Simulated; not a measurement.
# B4C2S2, r2SCAN: a self-consistent calculation at fixed positions

Program: an electronic-structure code (development build), plane waves with its own PAW datasets. The cell is a known structure type with other elements put in, then strained and with its atoms displaced. It was generated, and needn't be a real material.

## Input

Lengths are in Å, energies in eV and positions fractional. Keys for the starting density, mixing and convergence are left out.

```yaml
crystal:
  lattice:
    - [1.418975, 2.536275, -0.028072]
    - [-1.473729, 2.567887, 0.000732]
    - [-0.102715, -0.056287, 10.034595]
  atoms:
    - { symbol: B, position: [0.299794, 0.327807, 0.095223] }
    - { symbol: B, position: [0.663621, 0.664538, 0.601241] }
    - { symbol: B, position: [0.325, 0.37313, 0.397956] }
    - { symbol: B, position: [0.674248, 0.650685, 0.910086] }
    - { symbol: C, position: [0.972625, 0.971624, 0.002856] }
    - { symbol: C, position: [0.000462, 0.990203, 0.489596] }
    - { symbol: S, position: [0.691245, 0.635072, 0.253132] }
    - { symbol: S, position: [0.281538, 0.336138, 0.74847] }
kpoints:
  mp_grid: { grid: [7, 7, 2], shift: [0.0, 0.0, 0.5] }
magnetization:
  spin_polarized: false
scf:
  occupations: { method: fermi_dirac }
  lower_state_search: "off"
hamiltonian:
  pseudopotentials: { kind: paw }
  xc: r2scan
basis:
  ecutwfc: 500
```

## Result

- Free energy: -2930.2354 eV per cell, -366.2794 eV per atom (its zero depends on the PAW datasets)
- Energy extrapolated to zero smearing: -2930.1988 eV per cell
- Valence electrons: 32
- k-points at the start of the run: 49
- Spin: not polarised

Electrons near each atom are the smooth valence density's integral over a sphere (radii in Å: B 1.15, C 1.06, S 1.32). The spheres may overlap, only waves up to 11 Å⁻¹ are summed, and the values aren't ionic charges.

| Atom | Electrons |
|---|---|
| B 1 | 2.62 |
| B 2 | 2.53 |
| B 3 | 2.74 |
| B 4 | 2.60 |
| C 5 | 3.84 |
| C 6 | 3.74 |
| S 7 | 5.53 |
| S 8 | 5.49 |

Long-wave Fourier components of the smooth valence density, as its integral over the cell times exp(-iG·r), in electrons:

| h k l | d, Å | Re | Im |
|---|---|---|---|
| 0 0 1 | 10.033 | 0.01 | -0.41 |
| 0 0 2 | 5.016 | 0.66 | 0.36 |
| 0 0 3 | 3.344 | 0.80 | -0.65 |
| 1 1 0 | 2.551 | -0.23 | 0.36 |
| 0 1 0 | 2.540 | -0.39 | 0.35 |
| 0 0 4 | 2.508 | 4.58 | 0.38 |
| 1 0 0 | 2.493 | 1.31 | 0.14 |
| 1 1 -1 | 2.479 | 0.68 | 0.95 |
| 0 1 1 | 2.469 | 1.33 | 0.26 |
| 1 1 1 | 2.466 | -1.31 | -0.23 |
| 0 1 -1 | 2.455 | -1.06 | -0.10 |
| 1 0 -1 | 2.432 | -1.38 | 0.28 |
| 1 0 1 | 2.406 | 1.58 | 0.37 |
| 1 1 -2 | 2.285 | 4.43 | 0.52 |

This state isn't known to be the ground state.
